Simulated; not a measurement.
# Ga3O6P, r2SCAN: a self-consistent calculation at fixed positions

Program: an electronic-structure code (development build), plane waves with its own PAW datasets. The cell is a crystal's, with a point defect. It was generated, and needn't be a real material.

## Input

Lengths are in Å, energies in eV and positions fractional. Keys for the starting density, mixing and convergence are left out.

```yaml
crystal:
  lattice:
    - [4.080658, 2.254205, 2.480143]
    - [-3.967903, 2.302086, 2.234013]
    - [0.097844, -4.554832, 2.355602]
  atoms:
    - { symbol: Ga, position: [0.957499, 0.567952, 0.584909] }
    - { symbol: Ga, position: [0.578813, 0.966384, 0.595268] }
    - { symbol: Ga, position: [0.596156, 0.597538, 0.992267] }
    - { symbol: O, position: [0.966769, 0.290992, 0.272777] }
    - { symbol: O, position: [0.293281, 0.959376, 0.270815] }
    - { symbol: O, position: [0.887704, 0.860418, 0.899943] }
    - { symbol: O, position: [0.360647, 0.736062, 0.726354] }
    - { symbol: O, position: [0.731695, 0.333774, 0.73372] }
    - { symbol: O, position: [0.728606, 0.717157, 0.345463] }
    - { symbol: P, position: [0.123332, 0.125118, 0.131646] }
kpoints:
  mp_grid: { grid: [4, 4, 4], shift: [0.0, 0.0, 0.5] }
magnetization:
  spin_polarized: false
scf:
  occupations: { method: cold, width: 0.0696 }
  lower_state_search: "off"
hamiltonian:
  pseudopotentials: { kind: paw }
  xc: r2scan
basis:
  ecutwfc: 500
```

## Result

- Free energy: -15543.7245 eV per cell, -1554.3724 eV per atom (its zero depends on the PAW datasets)
- Energy extrapolated to zero smearing: -15543.7245 eV per cell
- Valence electrons: 80
- k-points at the start of the run: 32
- Spin: not polarised

Electrons near each atom are the smooth valence density's integral over a sphere (radii in Å: Ga 1.40, O 0.95, P 1.39). The spheres may overlap, only waves up to 11 Å⁻¹ are summed, and the values aren't ionic charges.

| Atom | Electrons |
|---|---|
| Ga 1 | 12.59 |
| Ga 2 | 12.93 |
| Ga 3 | 12.60 |
| O 4 | 6.03 |
| O 5 | 5.88 |
| O 6 | 5.84 |
| O 7 | 5.75 |
| O 8 | 5.80 |
| O 9 | 5.81 |
| P 10 | 7.88 |

Long-wave Fourier components of the smooth valence density, as its integral over the cell times exp(-iG·r), in electrons:

| h k l | d, Å | Re | Im |
|---|---|---|---|
| 1 0 0 | 5.066 | -2.71 | 18.0 |
| 0 0 1 | 4.907 | -6.76 | 8.53 |
| 0 1 0 | 4.835 | -2.94 | 17.0 |
| 1 -1 0 | 4.019 | -5.23 | -0.36 |
| 0 1 -1 | 3.983 | 3.15 | 4.31 |
| 1 0 -1 | 3.943 | 3.85 | 4.82 |
| 1 0 1 | 3.216 | -11.9 | -6.75 |
| 1 -1 1 | 3.189 | 24.3 | -12.6 |
| 1 1 0 | 3.137 | -11.4 | -17.0 |
| 0 1 1 | 3.077 | -10.3 | -3.85 |
| 1 1 -1 | 3.076 | 30.7 | -9.06 |
| 1 -1 -1 | 3.035 | 24.7 | 11.2 |
| 2 0 0 | 2.533 | 6.68 | -1.69 |
| 2 -1 0 | 2.508 | -3.29 | -1.07 |

This state isn't known to be the ground state.
